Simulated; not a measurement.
# In2Tb4Sn4, a composed functional: a self-consistent calculation at fixed positions

Program: an electronic-structure code (development build), plane waves with its own PAW datasets. The cell is a crystal's, with a point defect. It was generated, and needn't be a real material.

## Input

Lengths are in Å, energies in eV and positions fractional. Keys for the starting density, mixing and convergence are left out.

```yaml
crystal:
  lattice:
    - [7.675231, -0.093359, 0.098021]
    - [-0.093359, 7.775306, 0.018229]
    - [0.05624, 0.010459, 4.404575]
  atoms:
    - { symbol: In, position: [0.197005, 0.710594, 0.535993] }
    - { symbol: Tb, position: [0.325907, 0.157119, 0.551743] }
    - { symbol: Tb, position: [0.81544, 0.303227, 0.545745] }
    - { symbol: Tb, position: [0.690382, 0.811575, 0.501216] }
    - { symbol: In, position: [0.055156, 0.013008, 0.976117] }
    - { symbol: Tb, position: [0.493405, 0.486574, 0.009515] }
    - { symbol: Sn, position: [0.399145, 0.915077, 0.951149] }
    - { symbol: Sn, position: [0.138989, 0.38731, 0.999385] }
    - { symbol: Sn, position: [0.614837, 0.100783, 0.930187] }
    - { symbol: Sn, position: [0.878173, 0.6745, 0.004742] }
kpoints:
  mp_grid: { grid: [3, 3, 4], shift: [0.5, 0.5, 0.5] }
magnetization:
  spin_polarized: false
scf:
  occupations: { method: fermi_dirac }
  lower_state_search: standard
hamiltonian:
  pseudopotentials: { kind: paw }
  xc: { exchange: r2scan, correlation: pbe }
basis:
  ecutwfc: 500
```

## Result

- Free energy: -75175.4114 eV per cell, -7517.5411 eV per atom (its zero depends on the PAW datasets)
- Energy extrapolated to zero smearing: -75175.1559 eV per cell
- Valence electrons: 158
- k-points at the start of the run: 18
- Spin: not polarised

Electrons near each atom are the smooth valence density's integral over a sphere (radii in Å: In 1.40, Tb 1.40, Sn 1.40). The spheres may overlap, only waves up to 11 Å⁻¹ are summed, and the values aren't ionic charges.

| Atom | Electrons |
|---|---|
| In 1 | 11.34 |
| Tb 2 | 16.99 |
| Tb 3 | 16.77 |
| Tb 4 | 16.89 |
| In 5 | 11.51 |
| Tb 6 | 16.80 |
| Sn 7 | 12.95 |
| Sn 8 | 12.41 |
| Sn 9 | 12.97 |
| Sn 10 | 12.41 |

Long-wave Fourier components of the smooth valence density, as its integral over the cell times exp(-iG·r), in electrons:

| h k l | d, Å | Re | Im |
|---|---|---|---|
| 0 1 0 | 7.774 | 7.74 | -3.80 |
| 1 0 0 | 7.672 | -12.2 | 0.66 |
| 1 -1 0 | 5.528 | -0.69 | -5.77 |
| 1 1 0 | 5.395 | -15.0 | -2.44 |
| 0 0 1 | 4.404 | 13.2 | 19.3 |
| 0 2 0 | 3.887 | -7.90 | 2.75 |
| 1 0 1 | 3.862 | -1.37 | -12.4 |
| 0 1 1 | 3.840 | -0.39 | 10.8 |
| 2 0 0 | 3.836 | -10.9 | 1.18 |
| 0 1 -1 | 3.823 | -13.6 | -7.14 |
| 1 0 -1 | 3.777 | -4.92 | -5.18 |
| 1 -2 0 | 3.502 | -6.79 | -16.4 |
| 2 -1 0 | 3.473 | -11.2 | -2.62 |
| 1 -1 1 | 3.469 | 15.2 | -10.6 |

This state isn't known to be the ground state.
